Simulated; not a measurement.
# CsGdS2, PBEsol with spin-orbit coupling: a self-consistent calculation at fixed positions

Program: an electronic-structure code (development build), plane waves with its own PAW datasets. The cell is strained, with displaced atoms. It was generated, and needn't be a real material.

## Input

Lengths are in Å, energies in eV and positions fractional. Keys for the starting density, mixing and convergence are left out.

```yaml
crystal:
  lattice:
    - [1.983949, 3.45438, -0.005447]
    - [-1.986225, 3.455694, -0.007671]
    - [-1.981139, 1.137592, 7.776348]
  atoms:
    - { symbol: Cs, position: [0.955501, 0.004266, 0.018275] }
    - { symbol: Gd, position: [0.524691, 0.004589, 0.510274], spin: 7, spin_axis: [-0.24443, 0.14036, 0.95945] }
    - { symbol: S, position: [0.23954, 0.559364, 0.683407] }
    - { symbol: S, position: [0.826513, 0.369809, 0.304472] }
kpoints:
  mp_grid: { grid: [5, 5, 3], shift: [0.5, 0.0, 0.0] }
magnetization:
  noncollinear: true
  spin_orbit: true
scf:
  occupations: { method: methfessel_paxton, width: 0.124 }
hamiltonian:
  pseudopotentials: { kind: paw_fr }
  xc: pbesol
basis:
  ecutwfc: 420
```

## Result

- Free energy: -16604.7549 eV per cell, -4151.1887 eV per atom (its zero depends on the PAW datasets)
- Energy extrapolated to zero smearing: -16604.7549 eV per cell
- Valence electrons: 39
- k-points at the start of the run: 75
- Spin: spinor wavefunctions
- Total spin moment of the cell: about (-4.8, 3.0, 4.1) μB

Electrons near each atom are the smooth valence density's integral over a sphere (radii in Å: Cs 1.40, Gd 1.40, S 1.32). The spheres may overlap, only waves up to 11 Å⁻¹ are summed, and the values aren't ionic charges. The spin moments are the program's own, under a smooth weight round each atom that overlaps its neighbours', so an atom can show some of a neighbour's spin and they needn't add up to the total.

| Atom | Electrons | Spin moment (x, y, z), μB |
|---|---|---|
| Cs 1 | 6.73 | 0.00, 0.00, 0.00 |
| Gd 2 | 15.79 | -4.51, 2.79, 3.91 |
| S 3 | 5.44 | -0.01, 0.01, 0.01 |
| S 4 | 5.41 | -0.01, 0.00, 0.01 |

Long-wave Fourier components of the smooth valence density, as its integral over the cell times exp(-iG·r), in electrons:

| h k l | d, Å | Re | Im |
|---|---|---|---|
| 0 0 1 | 7.780 | -12.8 | 0.02 |
| 0 0 2 | 3.890 | 11.3 | -3.05 |
| 1 1 0 | 3.420 | -5.51 | 3.10 |
| 0 1 1 | 3.405 | -9.05 | 0.20 |
| 1 0 0 | 3.404 | -5.94 | 2.45 |
| 1 1 1 | 3.309 | 8.19 | -2.61 |
| 0 1 0 | 3.305 | 9.77 | -1.59 |
| 1 0 -1 | 3.302 | 8.45 | 1.87 |
| 1 1 -1 | 2.978 | 17.1 | -0.28 |
| 1 0 1 | 2.963 | 17.0 | -2.44 |
| 0 1 2 | 2.962 | 18.0 | -0.77 |
| 0 1 -1 | 2.775 | -3.48 | 0.58 |
| 1 1 2 | 2.772 | -4.79 | 3.27 |
| 1 0 -2 | 2.771 | -5.43 | 0.84 |

This state isn't known to be the ground state.
